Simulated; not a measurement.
# Ba2PdO3, a composed functional: a self-consistent calculation at fixed positions

Program: an electronic-structure code (development build), plane waves with its own PAW datasets. The cell is strained, with displaced atoms. It was generated, and needn't be a real material.

## Input

Lengths are in Å, energies in eV and positions fractional. Keys for the starting density, mixing and convergence are left out.

```yaml
crystal:
  lattice:
    - [-0.002047, -0.039611, 3.908065]
    - [0.055508, -4.087605, 0.042129]
    - [6.534257, 1.972898, -1.978654]
  atoms:
    - { symbol: Ba, position: [0.362331, 0.351676, 0.708535], spin: 0.0 }
    - { symbol: Ba, position: [0.641457, 0.636876, 0.284195], spin: 0.0 }
    - { symbol: Pd, position: [0.006369, 0.996944, 0.001496], spin: 1.0 }
    - { symbol: O, position: [0.998936, 0.49183, 0.991528], spin: 0.0 }
    - { symbol: O, position: [0.155531, 0.156958, 0.307539], spin: 0.0 }
    - { symbol: O, position: [0.850887, 0.848032, 0.69845], spin: 0.0 }
kpoints:
  mp_grid: { grid: [3, 3, 2], shift: [0, 0, 0] }
magnetization:
  spin_polarized: true
scf:
  occupations: { method: fermi_dirac }
hamiltonian:
  pseudopotentials: { kind: paw }
  xc: { preset: r2scan0, exx: 0.251 }
basis:
  ecutwfc: 500
```

## Result

The hybrid ran on the mesh above. Its free energy and density were then corrected to a 5×5×3 mesh, by adding the change that an r2SCAN run showed between the two meshes.

- Free energy: -20623.7208 eV per cell, -3437.2868 eV per atom (its zero depends on the PAW datasets)
- Valence electrons: 56
- k-points at the start of the run: 10
- Spin: collinear, with every site's spin moment under 0.01 μB

Electrons near each atom are the smooth valence density's integral over a sphere (radii in Å: Ba 1.40, Pd 1.40, O 0.95). The spheres may overlap, only waves up to 11 Å⁻¹ are summed, and the values aren't ionic charges.

| Atom | Electrons |
|---|---|
| Ba 1 | 7.40 |
| Ba 2 | 7.39 |
| Pd 3 | 17.65 |
| O 4 | 5.73 |
| O 5 | 5.68 |
| O 6 | 5.68 |

Long-wave Fourier components of the smooth valence density, as its integral over the cell times exp(-iG·r), in electrons:

| h k l | d, Å | Re | Im |
|---|---|---|---|
| 0 0 1 | 6.559 | 14.5 | 0.16 |
| 0 1 0 | 3.932 | 8.02 | -0.34 |
| 0 1 -1 | 3.871 | 8.36 | 0.36 |
| 1 0 -1 | 3.746 | 18.6 | -0.45 |
| 1 0 0 | 3.743 | 18.2 | -0.56 |
| 0 0 2 | 3.280 | 2.40 | 0.21 |
| 0 1 1 | 3.027 | 4.49 | 0.31 |
| 0 1 -2 | 2.945 | 4.29 | 0.44 |
| 1 0 -2 | 2.916 | 13.0 | -1.17 |
| 1 0 1 | 2.912 | 12.8 | 0.10 |
| 1 1 -1 | 2.853 | 21.8 | -0.29 |
| 1 -1 0 | 2.796 | 21.2 | -0.78 |
| 1 1 0 | 2.634 | 2.15 | -0.38 |
| 1 1 -2 | 2.599 | 2.01 | 0.21 |

This state isn't known to be the ground state.
